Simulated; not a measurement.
# Pd2FeSnS4, r2SCAN +U: a self-consistent calculation at fixed positions

Program: an electronic-structure code (development build), plane waves with its own PAW datasets. The cell is a known structure type with other elements put in, at an estimated volume. It was generated, and needn't be a real material.

## Input

Lengths are in Å, energies in eV and positions fractional. Keys for the starting density, mixing and convergence are left out.

```yaml
crystal:
  lattice:
    - [0.0, 5.4459764, 0.0]
    - [5.4459764, 0.0, 0.0]
    - [2.7229882, 2.7229882, -5.35953299]
  atoms:
    - { symbol: Pd, position: [0.75, 0.25, 0.5], spin: 1.0 }
    - { symbol: Pd, position: [0.25, 0.75, 0.5], spin: -1.0 }
    - { symbol: Fe, position: [0.0, 0.0, 0.0], spin: 4.0 }
    - { symbol: Sn, position: [0.5, 0.5, 0.0] }
    - { symbol: S, position: [0.62593, 0.62593, 0.25976] }
    - { symbol: S, position: [0.37407, 0.88569, 0.74024] }
    - { symbol: S, position: [0.11431, 0.11431, 0.25976] }
    - { symbol: S, position: [0.88569, 0.37407, 0.74024] }
kpoints:
  mp_grid: { grid: [4, 4, 4], shift: [0.0, 0.0, 0.0] }
magnetization:
  spin_polarized: true
scf:
  occupations: { method: fermi_dirac }
  lower_state_search: "off"
hamiltonian:
  pseudopotentials: { kind: paw }
  xc: r2scan
  hubbard:
    projectors: all-electron-ortho-atomic
    sites:
      - { species: Fe, l: d, u_eff: 6.03 }
      - { species: Pd, l: d, u_eff: 2.82 }
basis:
  ecutwfc: 500
```

## Result

- Free energy: -28117.8864 eV per cell, -3514.7358 eV per atom (its zero depends on the PAW datasets)
- Energy extrapolated to zero smearing: -28117.8224 eV per cell
- Valence electrons: 90
- k-points at the start of the run: 14
- Spin: collinear
- Total spin moment of the cell: about 2.8 μB

Electrons near each atom are the smooth valence density's integral over a sphere (radii in Å: Pd 1.40, Fe 1.40, Sn 1.40, S 1.32). The spheres may overlap, only waves up to 11 Å⁻¹ are summed, and the values aren't ionic charges. The spin moments are the program's own, from other spheres that don't overlap.

| Atom | Electrons | Spin moment, μB |
|---|---|---|
| Pd 1 | 17.63 | -0.23 |
| Pd 2 | 17.63 | -0.23 |
| Fe 3 | 15.34 | 3.50 |
| Sn 4 | 12.39 | 0.01 |
| S 5 | 5.60 | -0.07 |
| S 6 | 5.60 | -0.07 |
| S 7 | 5.60 | -0.07 |
| S 8 | 5.60 | -0.07 |

Long-wave Fourier components of the smooth valence density, as its integral over the cell times exp(-iG·r), in electrons:

| h k l | d, Å | Re | Im |
|---|---|---|---|
| 0 0 1 | 5.359 | -6.89 | 0.00 |
| 0 1 0 | 4.855 | 3.24 | 0.00 |
| 0 1 1 | 4.855 | 3.24 | 0.00 |
| 1 0 0 | 4.855 | 3.24 | 0.00 |
| 1 0 1 | 4.855 | 3.24 | 0.00 |
| 1 1 1 | 3.851 | -5.11 | 0.00 |
| 1 -1 0 | 3.851 | -5.11 | 0.00 |
| 1 1 0 | 3.127 | 44.0 | -11.2 |
| 1 1 2 | 3.127 | 44.0 | 11.2 |
| 1 -1 1 | 3.127 | 44.0 | -11.2 |
| 1 -1 -1 | 3.127 | 44.0 | 11.2 |
| 0 1 2 | 2.987 | 2.92 | 0.00 |
| 0 1 -1 | 2.987 | 2.92 | 0.00 |
| 1 0 2 | 2.987 | 2.92 | 0.00 |

This state isn't known to be the ground state.
